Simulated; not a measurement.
# Cu2Te2, a composed functional: a self-consistent calculation at fixed positions

Program: an electronic-structure code (development build), plane waves with its own PAW datasets. The cell matches entry 1526237 of the Crystallography Open Database, at 0.998 times its volume per atom.

## Input

Lengths are in Å, energies in eV and positions fractional. Keys for the starting density, mixing and convergence are left out.

```yaml
crystal:
  lattice:
    - [3.153024, 0.0, 0.0]
    - [0.0, 4.089437, 0.0]
    - [0.0, 0.0, 6.951643]
  atoms:
    - { symbol: Cu, position: [0.25, 0.75, 0.4527], spin: 1.0 }
    - { symbol: Cu, position: [0.75, 0.25, 0.5473], spin: 1.0 }
    - { symbol: Te, position: [0.25, 0.25, 0.2213] }
    - { symbol: Te, position: [0.75, 0.75, 0.7787] }
kpoints:
  mp_grid: { grid: [3, 3, 2], shift: [0, 0, 0] }
magnetization:
  spin_polarized: true
scf:
  occupations: { method: fermi_dirac }
hamiltonian:
  pseudopotentials: { kind: paw }
  xc:
    exchange: pbe
    correlation: pbe
    exx: { coeff: 0.462, omega: 0.32 }
basis:
  ecutwfc: 420
```

## Result

The hybrid ran on the mesh above. Its free energy and density were then corrected to a 6×5×3 mesh, by adding the change that a PBE run showed between the two meshes.

- Free energy: -27223.8969 eV per cell, -6805.9742 eV per atom (its zero depends on the PAW datasets)
- Valence electrons: 70
- k-points at the start of the run: 8
- Spin: collinear, with every site's spin moment under 0.01 μB

Electrons near each atom are the smooth valence density's integral over a sphere (radii in Å: Cu 1.40, Te 1.40). The spheres may overlap, only waves up to 11 Å⁻¹ are summed, and the values aren't ionic charges.

| Atom | Electrons |
|---|---|
| Cu 1 | 18.65 |
| Cu 2 | 18.65 |
| Te 3 | 14.08 |
| Te 4 | 14.08 |

Long-wave Fourier components of the smooth valence density, as its integral over the cell times exp(-iG·r), in electrons:

| h k l | d, Å | Re | Im |
|---|---|---|---|
| 0 0 1 | 6.952 | -29.2 | 0.00 |
| 0 1 1 | 3.525 | -11.7 | 0.00 |
| 0 1 -1 | 3.525 | 11.7 | 0.00 |
| 0 0 2 | 3.476 | 6.08 | 0.00 |
| 1 0 1 | 2.872 | -26.2 | 0.00 |
| 1 0 -1 | 2.872 | 26.2 | 0.00 |
| 0 1 2 | 2.648 | -21.3 | 0.00 |
| 0 1 -2 | 2.648 | 21.3 | 0.00 |
| 1 1 0 | 2.497 | 11.0 | 0.00 |
| 1 -1 0 | 2.497 | -11.0 | 0.00 |
| 1 1 1 | 2.350 | -27.3 | 0.00 |
| 1 1 -1 | 2.350 | -27.3 | 0.00 |
| 1 -1 1 | 2.350 | 27.3 | 0.00 |
| 1 -1 -1 | 2.350 | 27.3 | 0.00 |

This state isn't known to be the ground state.
